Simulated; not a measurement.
# ThH2, PBE: a self-consistent calculation at fixed positions

Program: an electronic-structure code (development build), plane waves with its own PAW datasets. The cell is strained, with displaced atoms. It was generated, and needn't be a real material.

## Input

Lengths are in Å, energies in eV and positions fractional. Keys for the starting density, mixing and convergence are left out.

```yaml
crystal:
  lattice:
    - [-2.072165, 2.089895, 2.546505]
    - [2.08818, -2.089256, 2.559038]
    - [2.070626, 2.087717, -2.545984]
  atoms:
    - { symbol: Th, position: [0.999636, 0.00903, 0.002657] }
    - { symbol: H, position: [0.755932, 0.259814, 0.511035] }
    - { symbol: H, position: [0.249101, 0.755889, 0.504303] }
kpoints:
  mp_grid: { grid: [6, 6, 6], shift: [0.5, 0.5, 0.5] }
magnetization:
  spin_polarized: false
scf:
  occupations: { method: fermi_dirac }
  lower_state_search: "off"
hamiltonian:
  pseudopotentials: { kind: paw }
  xc: pbe
basis:
  ecutwfc: 420
```

## Result

- Free energy: -13266.7893 eV per cell, -4422.2631 eV per atom (its zero depends on the PAW datasets)
- Energy extrapolated to zero smearing: -13266.7659 eV per cell
- Valence electrons: 14
- k-points at the start of the run: 108
- Spin: not polarised

Electrons near each atom are the smooth valence density's integral over a sphere (radii in Å: Th 1.40, H 0.66). The spheres may overlap, only waves up to 11 Å⁻¹ are summed, and the values aren't ionic charges.

| Atom | Electrons |
|---|---|
| Th 1 | 8.47 |
| H 2 | 0.67 |
| H 3 | 0.67 |

Long-wave Fourier components of the smooth valence density, as its integral over the cell times exp(-iG·r), in electrons:

| h k l | d, Å | Re | Im |
|---|---|---|---|
| 0 1 0 | 3.234 | 4.26 | -0.24 |
| 1 0 0 | 3.234 | 4.32 | 0.01 |
| 0 1 -1 | 3.233 | 4.27 | -0.17 |
| 1 0 -1 | 3.215 | 4.23 | 0.08 |
| 1 -1 0 | 2.948 | 2.27 | 0.17 |
| 0 0 1 | 2.946 | 2.27 | 0.01 |
| 1 1 -1 | 2.553 | 1.41 | -0.08 |
| 1 -1 1 | 2.089 | 2.29 | 0.04 |
| 1 -1 -1 | 2.079 | 2.26 | 0.18 |
| 0 2 -1 | 1.934 | 1.79 | -0.13 |
| 1 1 0 | 1.934 | 1.79 | -0.11 |
| 2 0 -1 | 1.926 | 1.77 | 0.03 |
| 1 1 -2 | 1.925 | 1.76 | 0.01 |
| 1 -2 1 | 1.755 | 0.42 | 0.04 |

This state isn't known to be the ground state.
